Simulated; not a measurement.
# Rb4Si4H8, a composed functional: a self-consistent calculation at fixed positions

Program: an electronic-structure code (development build), plane waves with its own PAW datasets. The cell is a known structure type with other elements put in, at an estimated volume, with no exact symmetry. It was generated, and needn't be a real material.

## Input

Lengths are in Å, energies in eV and positions fractional. Keys for the starting density, mixing and convergence are left out.

```yaml
crystal:
  lattice:
    - [7.29331698, -0.00117033, -0.00684006]
    - [-0.00070359, 4.34000374, -0.0027764]
    - [-0.00875995, -0.00591059, 9.24813791]
  atoms:
    - { symbol: Rb, position: [0.386369, 0.261795, 0.167496] }
    - { symbol: Rb, position: [0.105551, 0.73047, 0.673548] }
    - { symbol: Rb, position: [0.89013, 0.247851, 0.324563] }
    - { symbol: Rb, position: [0.611239, 0.762715, 0.833105] }
    - { symbol: Si, position: [0.438947, 0.25772, 0.526024] }
    - { symbol: Si, position: [0.056415, 0.754206, 0.033258] }
    - { symbol: Si, position: [0.930995, 0.247422, 0.958566] }
    - { symbol: Si, position: [0.569395, 0.75163, 0.474999] }
    - { symbol: H, position: [0.207848, 0.246718, 0.488394] }
    - { symbol: H, position: [0.281694, 0.762239, 0.983346] }
    - { symbol: H, position: [0.708976, 0.224702, 0.022883] }
    - { symbol: H, position: [0.781266, 0.751563, 0.520972] }
    - { symbol: H, position: [0.116066, 0.753538, 0.201205] }
    - { symbol: H, position: [0.401762, 0.239577, 0.694545] }
    - { symbol: H, position: [0.601226, 0.7551, 0.295503] }
    - { symbol: H, position: [0.908743, 0.24739, 0.780668] }
kpoints:
  mp_grid: { grid: [3, 4, 2], shift: [0.0, 0.5, 0.0] }
magnetization:
  spin_polarized: false
scf:
  occupations: { method: fermi_dirac }
  lower_state_search: "off"
hamiltonian:
  pseudopotentials: { kind: paw }
  xc:
    exchange: { pbe: { weight: 1.0, kappa: 0.623, mu: 0.2498 } }
    correlation: { pbe: { weight: 1.0, beta: 0.068 } }
basis:
  ecutwfc: 420
```

## Result

- Free energy: -15797.6671 eV per cell, -987.3542 eV per atom (its zero depends on the PAW datasets)
- Energy extrapolated to zero smearing: -15797.5461 eV per cell
- Valence electrons: 60
- k-points at the start of the run: 12
- Spin: not polarised

Electrons near each atom are the smooth valence density's integral over a sphere (radii in Å: Rb 1.40, Si 1.40, H 0.66). The spheres may overlap, only waves up to 11 Å⁻¹ are summed, and the values aren't ionic charges.

| Atom | Electrons |
|---|---|
| Rb 1 | 7.48 |
| Rb 2 | 7.49 |
| Rb 3 | 7.48 |
| Rb 4 | 7.49 |
| Si 5 | 3.54 |
| Si 6 | 3.49 |
| Si 7 | 3.45 |
| Si 8 | 3.56 |
| H 9 | 0.64 |
| H 10 | 0.65 |
| H 11 | 0.63 |
| H 12 | 0.68 |
| H 13 | 0.67 |
| H 14 | 0.69 |
| H 15 | 0.65 |
| H 16 | 0.65 |

Long-wave Fourier components of the smooth valence density, as its integral over the cell times exp(-iG·r), in electrons:

| h k l | d, Å | Re | Im |
|---|---|---|---|
| 0 0 1 | 9.248 | 0.41 | 0.16 |
| 1 0 0 | 7.293 | 0.30 | 0.38 |
| 1 0 -1 | 5.732 | 0.41 | -0.34 |
| 1 0 1 | 5.721 | -0.07 | 0.20 |
| 0 0 2 | 4.624 | -4.09 | -0.37 |
| 0 1 0 | 4.340 | -0.24 | -0.05 |
| 0 1 -1 | 3.931 | 15.6 | 0.15 |
| 0 1 1 | 3.927 | -14.4 | 0.28 |
| 1 0 -2 | 3.909 | 12.1 | 0.09 |
| 1 0 2 | 3.902 | -14.0 | 0.01 |
| 1 -1 0 | 3.730 | -0.13 | 1.06 |
| 1 1 0 | 3.729 | -0.73 | 1.01 |
| 2 0 0 | 3.647 | 6.68 | -0.12 |
| 1 1 -1 | 3.461 | 0.21 | 1.24 |

This state isn't known to be the ground state.
